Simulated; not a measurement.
# PrO2, r2SCAN +U with spin-orbit coupling: a self-consistent calculation at fixed positions

Program: an electronic-structure code (development build), plane waves with its own PAW datasets. The cell is a known structure type with other elements put in, at an estimated volume. It was generated, and needn't be a real material.

## Input

Lengths are in Å, energies in eV and positions fractional. Keys for the starting density, mixing and convergence are left out.

```yaml
crystal:
  lattice:
    - [0.0, 2.71649929, 2.71649929]
    - [2.71649929, 0.0, 2.71649929]
    - [2.71649929, 2.71649929, 0.0]
  atoms:
    - { symbol: Pr, position: [0.0, 0.0, 0.0] }
    - { symbol: O, position: [0.25, 0.25, 0.25] }
    - { symbol: O, position: [0.75, 0.75, 0.75] }
kpoints:
  mp_grid: { grid: [6, 6, 6], shift: [0.0, 0.0, 0.0] }
magnetization:
  noncollinear: true
  spin_orbit: true
scf:
  occupations: { method: fermi_dirac }
hamiltonian:
  pseudopotentials: { kind: paw_fr }
  xc: r2scan
  hubbard:
    projectors: all-electron-ortho-atomic
    sites: [{ species: Pr, l: f, u_eff: 5.22 }]
basis:
  ecutwfc: 500
```

## Result

- Free energy: -8071.9470 eV per cell, -2690.6490 eV per atom (its zero depends on the PAW datasets)
- Energy extrapolated to zero smearing: -8071.9139 eV per cell
- Valence electrons: 25
- k-points at the start of the run: 112 (the crystal's symmetry wasn't imposed)
- Spin: spinor wavefunctions, with every site's spin moment under 0.01 μB

Electrons near each atom are the smooth valence density's integral over a sphere (radii in Å: Pr 1.40, O 0.95). The spheres may overlap, only waves up to 11 Å⁻¹ are summed, and the values aren't ionic charges.

| Atom | Electrons |
|---|---|
| Pr 1 | 10.40 |
| O 2 | 5.72 |
| O 3 | 5.72 |

Eigenvalues of the Hubbard occupation matrices (spin and orbital together):

- Pr 1 4f: 0.02 0.02 0.02 0.02 0.02 0.02 0.03 0.03 0.03 0.03 0.10 0.10 0.74 0.74

Long-wave Fourier components of the smooth valence density, as its integral over the cell times exp(-iG·r), in electrons:

| h k l | d, Å | Re | Im |
|---|---|---|---|
| 0 0 1 | 3.137 | 5.87 | 0.00 |
| 0 1 0 | 3.137 | 5.85 | 0.00 |
| 1 0 0 | 3.137 | 5.85 | 0.00 |
| 1 1 1 | 3.137 | 5.85 | 0.00 |
| 0 1 1 | 2.716 | -3.81 | 0.00 |
| 1 0 1 | 2.716 | -3.81 | 0.00 |
| 1 1 0 | 2.716 | -3.81 | 0.00 |
| 0 1 -1 | 1.921 | 7.76 | 0.00 |
| 1 0 -1 | 1.921 | 7.76 | 0.00 |
| 1 1 2 | 1.921 | 7.76 | 0.00 |
| 1 2 1 | 1.921 | 7.71 | 0.00 |
| 1 -1 0 | 1.921 | 7.71 | 0.00 |
| 2 1 1 | 1.921 | 7.71 | 0.00 |
| 0 1 2 | 1.638 | 0.95 | 0.00 |

A later search on this cell and these settings reached a state 449 meV per atom lower, so the state above isn't the ground state. An open f shell has many self-consistent states, and a run often ends in a higher one.
